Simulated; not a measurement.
# Cd2Ge2Fe4S8, r2SCAN: a self-consistent calculation at fixed positions

Program: an electronic-structure code (development build), plane waves with its own PAW datasets. The cell is a known structure type with other elements put in, at an estimated volume. It was generated, and needn't be a real material.

## Input

Lengths are in Å, energies in eV and positions fractional. Keys for the starting density, mixing and convergence are left out.

```yaml
crystal:
  lattice:
    - [7.709914, 0.0, 0.0]
    - [0.0, 6.825467, 0.0]
    - [0.0, 0.0, 6.346176]
  atoms:
    - { symbol: Cd, position: [0.0, 0.85255, 0.37172] }
    - { symbol: Cd, position: [0.5, 0.14745, 0.87172] }
    - { symbol: Ge, position: [0.5, 0.82613, 0.37507] }
    - { symbol: Ge, position: [0.0, 0.17387, 0.87507] }
    - { symbol: Fe, position: [0.7546, 0.6689, 0.877] }
    - { symbol: Fe, position: [0.7454, 0.3311, 0.377] }
    - { symbol: Fe, position: [0.2454, 0.6689, 0.877] }
    - { symbol: Fe, position: [0.2546, 0.3311, 0.377] }
    - { symbol: S, position: [0.0, 0.86589, 0.77174] }
    - { symbol: S, position: [0.5, 0.13411, 0.27174] }
    - { symbol: S, position: [0.72929, 0.66872, 0.25376] }
    - { symbol: S, position: [0.77071, 0.33128, 0.75376] }
    - { symbol: S, position: [0.27071, 0.66872, 0.25376] }
    - { symbol: S, position: [0.22929, 0.33128, 0.75376] }
    - { symbol: S, position: [0.5, 0.80719, 0.72108] }
    - { symbol: S, position: [0.0, 0.19281, 0.22108] }
kpoints:
  mp_grid: { grid: [3, 3, 3], shift: [0.5, 0.0, 0.0] }
magnetization:
  spin_polarized: false
scf:
  occupations: { method: gaussian, width: 0.0255 }
  lower_state_search: "off"
hamiltonian:
  pseudopotentials: { kind: paw }
  xc: r2scan
basis:
  ecutwfc: 500
```

## Result

- Free energy: -50329.0655 eV per cell, -3145.5666 eV per atom (its zero depends on the PAW datasets)
- Energy extrapolated to zero smearing: -50329.0622 eV per cell
- Valence electrons: 180
- k-points at the start of the run: 8
- Spin: not polarised

Electrons near each atom are the smooth valence density's integral over a sphere (radii in Å: Cd 1.40, Ge 1.40, Fe 1.40, S 1.32). The spheres may overlap, only waves up to 11 Å⁻¹ are summed, and the values aren't ionic charges.

| Atom | Electrons |
|---|---|
| Cd 1 | 18.73 |
| Cd 2 | 18.73 |
| Ge 3 | 13.49 |
| Ge 4 | 13.49 |
| Fe 5 | 15.40 |
| Fe 6 | 15.40 |
| Fe 7 | 15.40 |
| Fe 8 | 15.40 |
| S 9 | 5.46 |
| S 10 | 5.46 |
| S 11 | 5.47 |
| S 12 | 5.47 |
| S 13 | 5.47 |
| S 14 | 5.47 |
| S 15 | 5.50 |
| S 16 | 5.50 |

Long-wave Fourier components of the smooth valence density, as its integral over the cell times exp(-iG·r), in electrons:

| h k l | d, Å | Re | Im |
|---|---|---|---|
| 0 1 0 | 6.825 | 5.07 | 0.00 |
| 1 1 0 | 5.111 | 0.00 | 3.79 |
| 1 -1 0 | 5.111 | 0.00 | -3.79 |
| 1 0 1 | 4.900 | -2.71 | -4.24 |
| 1 0 -1 | 4.900 | -2.71 | 4.24 |
| 0 1 1 | 4.648 | 0.91 | 0.51 |
| 0 1 -1 | 4.648 | -0.91 | 0.51 |
| 1 1 1 | 3.980 | -5.28 | -5.59 |
| 1 1 -1 | 3.980 | -5.28 | 5.59 |
| 1 -1 1 | 3.980 | -5.28 | -5.59 |
| 1 -1 -1 | 3.980 | -5.28 | 5.59 |
| 2 0 0 | 3.855 | 1.39 | 0.00 |
| 0 2 0 | 3.413 | -57.7 | 0.00 |
| 2 1 0 | 3.357 | 62.3 | 0.00 |

This state isn't known to be the ground state.
